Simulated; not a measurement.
# Hg2SrBi4, a composed functional: a self-consistent calculation at fixed positions

Program: an electronic-structure code (development build), plane waves with its own PAW datasets. The cell is a crystal's, with a point defect. It was generated, and needn't be a real material.

## Input

Lengths are in Å, energies in eV and positions fractional. Keys for the starting density, mixing and convergence are left out.

```yaml
crystal:
  lattice:
    - [-0.006939, 4.653257, 0.027419]
    - [4.706643, -0.006939, 0.031005]
    - [2.27156, 2.253924, -12.063333]
  atoms:
    - { symbol: Hg, position: [0.731411, 0.243077, 0.507701] }
    - { symbol: Hg, position: [0.23848, 0.767813, 0.496474] }
    - { symbol: Sr, position: [0.107961, 0.114672, 0.765913] }
    - { symbol: Bi, position: [0.329282, 0.297521, 0.344912] }
    - { symbol: Bi, position: [0.663897, 0.672922, 0.65055] }
    - { symbol: Bi, position: [0.515128, 0.005858, 0.009514] }
    - { symbol: Bi, position: [0.001898, 0.487351, 0.997923] }
kpoints:
  mp_grid: { grid: [4, 4, 2], shift: [0.5, 0.0, 0.0] }
magnetization:
  spin_polarized: false
scf:
  occupations: { method: fermi_dirac }
  lower_state_search: "off"
hamiltonian:
  pseudopotentials: { kind: paw }
  xc: { exchange: { slater: 0.37, b88: 0.63 }, correlation: pbesol }
basis:
  ecutwfc: 420
```

## Result

- Free energy: -80093.3218 eV per cell, -11441.9031 eV per atom (its zero depends on the PAW datasets)
- Energy extrapolated to zero smearing: -80093.2413 eV per cell
- Valence electrons: 110
- k-points at the start of the run: 16
- Spin: not polarised

Electrons near each atom are the smooth valence density's integral over a sphere (radii in Å: Hg 1.40, Sr 1.40, Bi 1.40). The spheres may overlap, only waves up to 11 Å⁻¹ are summed, and the values aren't ionic charges.

| Atom | Electrons |
|---|---|
| Hg 1 | 18.61 |
| Hg 2 | 18.60 |
| Sr 3 | 7.97 |
| Bi 4 | 12.74 |
| Bi 5 | 12.93 |
| Bi 6 | 12.75 |
| Bi 7 | 12.76 |

Long-wave Fourier components of the smooth valence density, as its integral over the cell times exp(-iG·r), in electrons:

| h k l | d, Å | Re | Im |
|---|---|---|---|
| 0 0 1 | 12.091 | -25.5 | 8.89 |
| 0 0 2 | 6.046 | 43.8 | -0.78 |
| 0 1 0 | 4.631 | -0.90 | -6.51 |
| 0 1 1 | 4.608 | -8.36 | 1.16 |
| 1 0 0 | 4.579 | -6.42 | -3.44 |
| 1 0 1 | 4.559 | -5.00 | 5.97 |
| 0 1 -1 | 4.088 | 13.0 | -3.77 |
| 1 0 -1 | 4.050 | 18.8 | -4.63 |
| 0 1 2 | 4.041 | 16.8 | 4.57 |
| 0 0 3 | 4.030 | 7.82 | -5.16 |
| 1 0 2 | 4.010 | 17.8 | 8.05 |
| 0 1 -2 | 3.395 | -13.5 | 1.89 |
| 1 0 -2 | 3.373 | -18.5 | 1.53 |
| 0 1 3 | 3.351 | -14.3 | -7.02 |

This state isn't known to be the ground state.
